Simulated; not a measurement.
# AuMoS2, r2SCAN +U with spin-orbit coupling: a self-consistent calculation at fixed positions

Program: an electronic-structure code (development build), plane waves with its own PAW datasets. The cell is a known structure type with other elements put in, at an estimated volume. It was generated, and needn't be a real material.

## Input

Lengths are in Å, energies in eV and positions fractional. Keys for the starting density, mixing and convergence are left out.

```yaml
crystal:
  lattice:
    - [1.780847, 3.084517, 0.0]
    - [-1.780847, 3.084517, 0.0]
    - [-1.780847, 1.028169, 7.317443]
  atoms:
    - { symbol: Au, position: [0.8327, 0.3346, 0.4982] }
    - { symbol: Mo, position: [0.3333, 0.3334, 0.9999], spin: 2, spin_axis: [-0.54986, -0.82039, 0.15687] }
    - { symbol: S, position: [0.9403, 0.1194, 0.821] }
    - { symbol: S, position: [0.7253, 0.5494, 0.176] }
kpoints:
  mp_grid: { grid: [6, 6, 3], shift: [0.0, 0.0, 0.0] }
magnetization:
  noncollinear: true
  spin_orbit: true
scf:
  occupations: { method: fermi_dirac }
hamiltonian:
  pseudopotentials: { kind: paw_fr }
  xc: r2scan
  hubbard:
    projectors: all-electron-ortho-atomic
    sites: [{ species: Mo, l: d, u_eff: 3.87 }]
basis:
  ecutwfc: 500
```

## Result

- Free energy: -19910.2322 eV per cell, -4977.5580 eV per atom (its zero depends on the PAW datasets)
- Energy extrapolated to zero smearing: -19910.2321 eV per cell
- Valence electrons: 45
- k-points at the start of the run: 108
- Spin: spinor wavefunctions
- Total spin moment of the cell: about (-1.6, -2.5, 0.5) μB

Electrons near each atom are the smooth valence density's integral over a sphere (radii in Å: Au 1.40, Mo 1.40, S 1.32). The spheres may overlap, only waves up to 11 Å⁻¹ are summed, and the values aren't ionic charges. The spin moments are the program's own, under a smooth weight round each atom that overlaps its neighbours', so an atom can show some of a neighbour's spin and they needn't add up to the total.

| Atom | Electrons | Spin moment (x, y, z), μB |
|---|---|---|
| Au 1 | 17.81 | -0.02, -0.03, 0.01 |
| Mo 2 | 12.75 | -1.12, -1.68, 0.32 |
| S 3 | 5.67 | -0.06, -0.10, 0.02 |
| S 4 | 5.69 | -0.07, -0.10, 0.02 |

Eigenvalues of the Hubbard occupation matrices (spin and orbital together):

- Mo 2 4d: 0.07 0.10 0.10 0.36 0.36 0.46 0.46 0.97 0.98 0.98

Long-wave Fourier components of the smooth valence density, as its integral over the cell times exp(-iG·r), in electrons:

| h k l | d, Å | Re | Im |
|---|---|---|---|
| 0 0 1 | 7.317 | -0.38 | -0.14 |
| 0 0 2 | 3.659 | 18.5 | 0.24 |
| 0 1 1 | 3.054 | 4.08 | 7.16 |
| 1 0 0 | 3.054 | 4.07 | 7.17 |
| 1 1 0 | 3.054 | 4.07 | -7.17 |
| 0 1 0 | 2.970 | -10.2 | -17.5 |
| 1 0 -1 | 2.970 | -10.2 | -17.5 |
| 1 1 1 | 2.970 | -10.2 | 17.5 |
| 1 1 -1 | 2.689 | -6.64 | 11.7 |
| 0 1 2 | 2.689 | -6.64 | -11.7 |
| 1 0 1 | 2.689 | -6.64 | -11.7 |
| 0 1 -1 | 2.524 | 0.09 | -0.10 |
| 1 0 -2 | 2.524 | 0.08 | -0.10 |
| 1 1 2 | 2.524 | 0.08 | 0.10 |

This state isn't known to be the ground state.
